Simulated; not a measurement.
# SeCs2Cl6, PBE: a self-consistent calculation at fixed positions

Program: an electronic-structure code (development build), plane waves with its own PAW datasets. The cell is strained, with displaced atoms. It was generated, and needn't be a real material.

## Input

Lengths are in Å, energies in eV and positions fractional. Keys for the starting density, mixing and convergence are left out.

```yaml
crystal:
  lattice:
    - [-0.093507, 5.141276, 5.013914]
    - [5.106159, -0.039411, 4.959818]
    - [5.103106, 5.084127, -0.036358]
  atoms:
    - { symbol: Se, position: [0.984332, 0.013055, 0.988911] }
    - { symbol: Cs, position: [0.218512, 0.256019, 0.274152] }
    - { symbol: Cs, position: [0.737288, 0.719233, 0.743259] }
    - { symbol: Cl, position: [0.750878, 0.239034, 0.238602] }
    - { symbol: Cl, position: [0.259092, 0.731254, 0.228007] }
    - { symbol: Cl, position: [0.26764, 0.748421, 0.746289] }
    - { symbol: Cl, position: [0.77485, 0.247477, 0.780949] }
    - { symbol: Cl, position: [0.21859, 0.2195, 0.788137] }
    - { symbol: Cl, position: [0.774785, 0.785504, 0.23518] }
kpoints:
  mp_grid: { grid: [3, 3, 3], shift: [0.0, 0.0, 0.5] }
magnetization:
  spin_polarized: false
scf:
  occupations: { method: methfessel_paxton, width: 0.1418 }
  lower_state_search: "off"
hamiltonian:
  pseudopotentials: { kind: paw }
  xc: pbe
basis:
  ecutwfc: 420
```

## Result

- Free energy: -23296.6718 eV per cell, -2588.5191 eV per atom (its zero depends on the PAW datasets)
- Energy extrapolated to zero smearing: -23296.6718 eV per cell
- Valence electrons: 76
- k-points at the start of the run: 14
- Spin: not polarised

Electrons near each atom are the smooth valence density's integral over a sphere (radii in Å: Se 1.40, Cs 1.40, Cl 1.28). The spheres may overlap, only waves up to 11 Å⁻¹ are summed, and the values aren't ionic charges.

| Atom | Electrons |
|---|---|
| Se 1 | 15.18 |
| Cs 2 | 6.69 |
| Cs 3 | 6.71 |
| Cl 4 | 6.17 |
| Cl 5 | 6.17 |
| Cl 6 | 6.15 |
| Cl 7 | 6.31 |
| Cl 8 | 6.29 |
| Cl 9 | 6.30 |

Long-wave Fourier components of the smooth valence density, as the integral over the cell of the density times exp(-iG·r), in electrons:

| h k l | d, Å | Re | Im |
|---|---|---|---|
| 1 0 0 | 5.961 | 16.7 | 1.24 |
| 0 1 0 | 5.877 | 14.6 | -1.08 |
| 0 0 1 | 5.875 | 16.8 | 0.73 |
| 1 1 1 | 5.819 | 22.7 | 1.01 |
| 0 1 1 | 5.150 | 12.7 | -1.96 |
| 1 0 1 | 5.132 | 12.9 | 2.03 |
| 1 1 0 | 5.004 | 13.8 | -2.97 |
| 1 -1 0 | 3.670 | 11.0 | 5.40 |
| 1 0 -1 | 3.621 | 11.4 | 1.38 |
| 1 1 2 | 3.602 | 11.6 | 1.55 |
| 2 1 1 | 3.589 | 11.7 | 6.08 |
| 0 1 -1 | 3.577 | 11.6 | -2.04 |
| 1 2 1 | 3.558 | 11.0 | 1.99 |
| 1 -1 -1 | 3.129 | 8.87 | 1.26 |

This state isn't known to be the ground state.
